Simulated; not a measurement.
# TmS2Rb, r2SCAN +U: a self-consistent calculation at fixed positions

Program: an electronic-structure code (development build), plane waves with its own PAW datasets. The cell is a known structure type with other elements put in, then strained and with its atoms displaced. It was generated, and needn't be a real material.

## Input

Lengths are in Å, energies in eV and positions fractional. Keys for the starting density, mixing and convergence are left out.

```yaml
crystal:
  lattice:
    - [1.829485, 3.459382, 0.023038]
    - [-1.969364, 3.540141, 0.017003]
    - [0.058077, -2.289313, 8.169061]
  atoms:
    - { symbol: Tm, position: [0.503883, 0.504436, 0.499597], spin: 2.0 }
    - { symbol: S, position: [0.229309, 0.211277, 0.688811] }
    - { symbol: S, position: [0.763448, 0.792446, 0.308453] }
    - { symbol: Rb, position: [0.008496, 0.986373, 0.00604] }
kpoints:
  mp_grid: { grid: [6, 5, 3], shift: [0.5, 0.5, 0.0] }
magnetization:
  spin_polarized: true
scf:
  occupations: { method: fermi_dirac }
hamiltonian:
  pseudopotentials: { kind: paw }
  xc: r2scan
  hubbard:
    projectors: all-electron-ortho-atomic
    sites: [{ species: Tm, l: f, u: 7.1, j: 0.54 }]
basis:
  ecutwfc: 500
```

## Result

- Free energy: -18020.4677 eV per cell, -4505.1169 eV per atom (its zero depends on the PAW datasets)
- Energy extrapolated to zero smearing: -18020.4677 eV per cell
- Valence electrons: 44
- k-points at the start of the run: 45
- Spin: collinear
- Total spin moment of the cell: about 2.0 μB

Electrons near each atom are the smooth valence density's integral over a sphere (radii in Å: Tm 1.40, S 1.32, Rb 1.40). The spheres may overlap, only waves up to 11 Å⁻¹ are summed, and the values aren't ionic charges. The spin moments are the program's own, from other spheres that don't overlap.

| Atom | Electrons | Spin moment, μB |
|---|---|---|
| Tm 1 | 20.62 | 2.00 |
| S 2 | 5.41 | -0.01 |
| S 3 | 5.41 | -0.01 |
| Rb 4 | 7.48 | 0.00 |

Eigenvalues of the Hubbard occupation matrices (spin up; spin down):

- Tm 1 4f: 1.00 1.00 1.00 1.00 1.00 1.00 1.00; 0.01 0.01 1.00 1.00 1.00 1.00 1.00

Long-wave Fourier components of the smooth valence density, as its integral over the cell times exp(-iG·r), in electrons:

| h k l | d, Å | Re | Im |
|---|---|---|---|
| 0 0 1 | 8.182 | -17.6 | -0.39 |
| 0 0 2 | 4.091 | 17.6 | -0.44 |
| 1 1 -1 | 3.457 | -11.7 | 1.26 |
| 1 1 0 | 3.373 | 15.2 | -0.78 |
| 0 1 0 | 3.365 | -10.1 | 0.85 |
| 0 1 -1 | 3.271 | 14.7 | 0.20 |
| 1 0 0 | 3.255 | -10.9 | 0.17 |
| 1 0 -1 | 3.163 | 14.8 | -0.58 |
| 1 1 -2 | 3.024 | 24.9 | -0.48 |
| 0 1 1 | 2.974 | 23.9 | -0.20 |
| 1 0 1 | 2.903 | 23.7 | -0.55 |
| 1 1 1 | 2.864 | -7.83 | 0.81 |
| 0 1 -2 | 2.790 | -8.90 | 1.03 |
| 0 0 3 | 2.727 | -7.12 | -0.41 |

This state isn't known to be the ground state. An open f shell has many self-consistent states, and a run often ends in a higher one.
